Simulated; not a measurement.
# Na4Br4, a composed functional: a self-consistent calculation at fixed positions

Program: an electronic-structure code (development build), plane waves with its own PAW datasets. The cell is a crystal's, with a point defect. It was generated, and needn't be a real material.

## Input

Lengths are in Å, energies in eV and positions fractional. Keys for the starting density, mixing and convergence are left out.

```yaml
crystal:
  lattice:
    - [-2.810601, 2.881976, 5.709312]
    - [2.888891, -2.93638, 5.775658]
    - [2.825094, 2.884526, 0.005971]
  atoms:
    - { symbol: Na, position: [0.994509, 0.949271, 0.040367] }
    - { symbol: Na, position: [0.000288, 0.512802, 0.457428] }
    - { symbol: Br, position: [0.4664, 0.011327, 0.557708] }
    - { symbol: Na, position: [0.538824, 0.486204, 0.024712] }
    - { symbol: Br, position: [0.255327, 0.254697, 0.02283] }
    - { symbol: Na, position: [0.274692, 0.742953, 0.494552] }
    - { symbol: Br, position: [0.783431, 0.239367, 0.493783] }
    - { symbol: Br, position: [0.797099, 0.779821, 0.937683] }
kpoints:
  mp_grid: { grid: [3, 3, 5], shift: [0.5, 0.0, 0.0] }
magnetization:
  spin_polarized: false
scf:
  occupations: { method: gaussian, width: 0.0106 }
  lower_state_search: "off"
hamiltonian:
  pseudopotentials: { kind: paw }
  xc: { exchange: { b88: 0.54, pbe: 0.46 }, correlation: pbe }
basis:
  ecutwfc: 420
```

## Result

- Free energy: -17111.6919 eV per cell, -2138.9615 eV per atom (its zero depends on the PAW datasets)
- Energy extrapolated to zero smearing: -17111.6916 eV per cell
- Valence electrons: 64
- k-points at the start of the run: 23
- Spin: not polarised

Electrons near each atom are the smooth valence density's integral over a sphere (radii in Å: Na 1.40, Br 1.40). The spheres may overlap, only waves up to 11 Å⁻¹ are summed, and the values aren't ionic charges.

| Atom | Electrons |
|---|---|
| Na 1 | 8.68 |
| Na 2 | 8.38 |
| Br 3 | 6.14 |
| Na 4 | 8.26 |
| Br 5 | 6.14 |
| Na 6 | 8.30 |
| Br 7 | 6.15 |
| Br 8 | 6.22 |

Long-wave Fourier components of the smooth valence density, as its integral over the cell times exp(-iG·r), in electrons:

| h k l | d, Å | Re | Im |
|---|---|---|---|
| 0 1 0 | 6.694 | -1.69 | 4.13 |
| 1 0 0 | 6.591 | 4.23 | -1.46 |
| 1 1 0 | 5.742 | 4.55 | 2.66 |
| 1 -1 0 | 4.071 | -0.31 | -4.02 |
| 0 0 1 | 4.037 | -0.14 | -2.83 |
| 1 2 0 | 3.486 | 0.07 | 7.25 |
| 0 1 -1 | 3.480 | 4.52 | -5.17 |
| 1 0 1 | 3.471 | -3.44 | 2.23 |
| 2 1 0 | 3.443 | -6.45 | 5.13 |
| 0 1 1 | 3.434 | 2.29 | 0.39 |
| 1 0 -1 | 3.414 | -0.81 | 8.93 |
| 0 2 0 | 3.347 | 5.53 | 4.38 |
| 1 1 1 | 3.307 | 6.60 | 1.24 |
| 1 1 -1 | 3.297 | 6.28 | 7.30 |

This state isn't known to be the ground state.
